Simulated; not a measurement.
# Na4O4Hg2, PBE: a self-consistent calculation at fixed positions

Program: an electronic-structure code (development build), plane waves with its own PAW datasets. The cell is strained, with displaced atoms. It was generated, and needn't be a real material.

## Input

Lengths are in Å, energies in eV and positions fractional. Keys for the starting density, mixing and convergence are left out.

```yaml
crystal:
  lattice:
    - [0.058849, 6.606479, 0.004085]
    - [3.428547, 0.029425, -0.039578]
    - [1.776635, -1.640885, -6.613849]
  atoms:
    - { symbol: Na, position: [0.874901, 0.354871, 0.36504] }
    - { symbol: Na, position: [0.396853, 0.349825, 0.3986] }
    - { symbol: Na, position: [0.663961, 0.641413, 0.666031] }
    - { symbol: Na, position: [0.174892, 0.67988, 0.655401] }
    - { symbol: O, position: [0.906116, 0.219934, 0.671157] }
    - { symbol: O, position: [0.378002, 0.108159, 0.706229] }
    - { symbol: O, position: [0.578258, 0.791003, 0.291833] }
    - { symbol: O, position: [0.088165, 0.928025, 0.300635] }
    - { symbol: Hg, position: [0.020562, 0.005386, 0.010785] }
    - { symbol: Hg, position: [0.50051, 0.002467, 0.991693] }
kpoints:
  mp_grid: { grid: [3, 6, 3], shift: [0.0, 0.0, 0.0] }
magnetization:
  spin_polarized: false
scf:
  occupations: { method: fermi_dirac }
  lower_state_search: "off"
hamiltonian:
  pseudopotentials: { kind: paw }
  xc: pbe
basis:
  ecutwfc: 420
```

## Result

- Free energy: -35841.4860 eV per cell, -3584.1486 eV per atom (its zero depends on the PAW datasets)
- Energy extrapolated to zero smearing: -35841.4859 eV per cell
- Valence electrons: 100
- k-points at the start of the run: 28
- Spin: not polarised

Electrons near each atom are the smooth valence density's integral over a sphere (radii in Å: Na 1.40, O 0.95, Hg 1.40). The spheres may overlap, only waves up to 11 Å⁻¹ are summed, and the values aren't ionic charges.

| Atom | Electrons |
|---|---|
| Na 1 | 8.63 |
| Na 2 | 8.62 |
| Na 3 | 8.47 |
| Na 4 | 8.65 |
| O 5 | 5.55 |
| O 6 | 5.70 |
| O 7 | 5.63 |
| O 8 | 5.63 |
| Hg 9 | 18.74 |
| Hg 10 | 18.95 |

Long-wave Fourier components of the smooth valence density, as the integral over the cell of the density times exp(-iG·r), in electrons:

| h k l | d, Å | Re | Im |
|---|---|---|---|
| 0 0 1 | 6.592 | 7.03 | 2.16 |
| 1 0 0 | 6.405 | -0.87 | -2.73 |
| 1 0 -1 | 5.284 | -2.06 | 0.81 |
| 1 0 1 | 4.118 | 1.75 | -3.69 |
| 0 1 1 | 3.336 | 30.0 | 0.77 |
| 0 1 0 | 3.299 | 21.3 | -1.14 |
| 0 0 2 | 3.296 | 6.74 | -0.62 |
| 1 0 -2 | 3.274 | 0.20 | 1.99 |
| 2 0 -1 | 3.205 | 23.4 | 1.99 |
| 2 0 0 | 3.203 | 27.0 | -0.59 |
| 1 1 0 | 3.037 | 2.43 | -10.1 |
| 1 -1 -1 | 3.008 | -2.12 | 5.13 |
| 1 1 1 | 2.912 | -3.10 | -3.29 |
| 1 -1 0 | 2.838 | 0.73 | -3.24 |

This state isn't known to be the ground state.
